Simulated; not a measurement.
# Fe2O4H2, a composed functional: a self-consistent calculation at fixed positions

Program: an electronic-structure code (development build), plane waves with its own PAW datasets. The cell matches entry 9017382 of the Crystallography Open Database, at 1.008 times its volume per atom.

## Input

Lengths are in Å, energies in eV and positions fractional. Keys for the starting density, mixing and convergence are left out.

```yaml
crystal:
  lattice:
    - [1.53911945, 6.28181325, 0.0]
    - [1.53911945, -6.28181325, 0.0]
    - [0.0, 0.0, -3.88640194]
  atoms:
    - { symbol: Fe, position: [0.686, 0.314, 0.75] }
    - { symbol: Fe, position: [0.314, 0.686, 0.25] }
    - { symbol: O, position: [0.2852, 0.7148, 0.7074] }
    - { symbol: O, position: [0.7148, 0.2852, 0.2074] }
    - { symbol: O, position: [0.0738, 0.9262, 0.7098] }
    - { symbol: O, position: [0.9262, 0.0738, 0.2098] }
    - { symbol: H, position: [0.0186, 0.9814, 0.615] }
    - { symbol: H, position: [0.9814, 0.0186, 0.115] }
kpoints:
  mp_grid: { grid: [6, 6, 5], shift: [0.0, 0.0, 0.5] }
magnetization:
  spin_polarized: false
scf:
  occupations: { method: fermi_dirac }
  lower_state_search: "off"
hamiltonian:
  pseudopotentials: { kind: paw }
  xc: { exchange: { rpw86: 0.65, rpbe: 0.35 }, correlation: vwn5 }
basis:
  ecutwfc: 420
```

## Result

- Free energy: -11401.0244 eV per cell, -1425.1281 eV per atom (its zero depends on the PAW datasets)
- Energy extrapolated to zero smearing: -11400.8697 eV per cell
- Valence electrons: 58
- k-points at the start of the run: 39
- Spin: not polarised

Electrons near each atom are the smooth valence density's integral over a sphere (radii in Å: Fe 1.40, O 0.95, H 0.66). The spheres may overlap, only waves up to 11 Å⁻¹ are summed, and the values aren't ionic charges.

| Atom | Electrons |
|---|---|
| Fe 1 | 16.18 |
| Fe 2 | 16.18 |
| O 3 | 5.73 |
| O 4 | 5.73 |
| O 5 | 6.01 |
| O 6 | 6.01 |
| H 7 | 1.68 |
| H 8 | 1.68 |

Long-wave Fourier components of the smooth valence density, as its integral over the cell times exp(-iG·r), in electrons:

| h k l | d, Å | Re | Im |
|---|---|---|---|
| 1 -1 0 | 6.282 | -21.8 | 0.00 |
| 1 -1 1 | 3.305 | 20.8 | 1.04 |
| 1 -1 -1 | 3.305 | -20.8 | 1.04 |
| 2 -2 0 | 3.141 | 3.28 | 0.00 |
| 0 1 0 | 2.990 | -1.61 | 0.00 |
| 1 0 0 | 2.990 | -1.61 | 0.00 |
| 1 -2 0 | 2.480 | 25.8 | 0.00 |
| 2 -1 0 | 2.480 | 25.8 | 0.00 |
| 2 -2 1 | 2.443 | -6.70 | 3.72 |
| 2 -2 -1 | 2.443 | 6.70 | 3.72 |
| 0 1 1 | 2.370 | 7.67 | -2.90 |
| 0 1 -1 | 2.370 | -7.67 | -2.90 |
| 1 0 1 | 2.370 | -7.67 | 2.90 |
| 1 0 -1 | 2.370 | 7.67 | 2.90 |

This state isn't known to be the ground state.
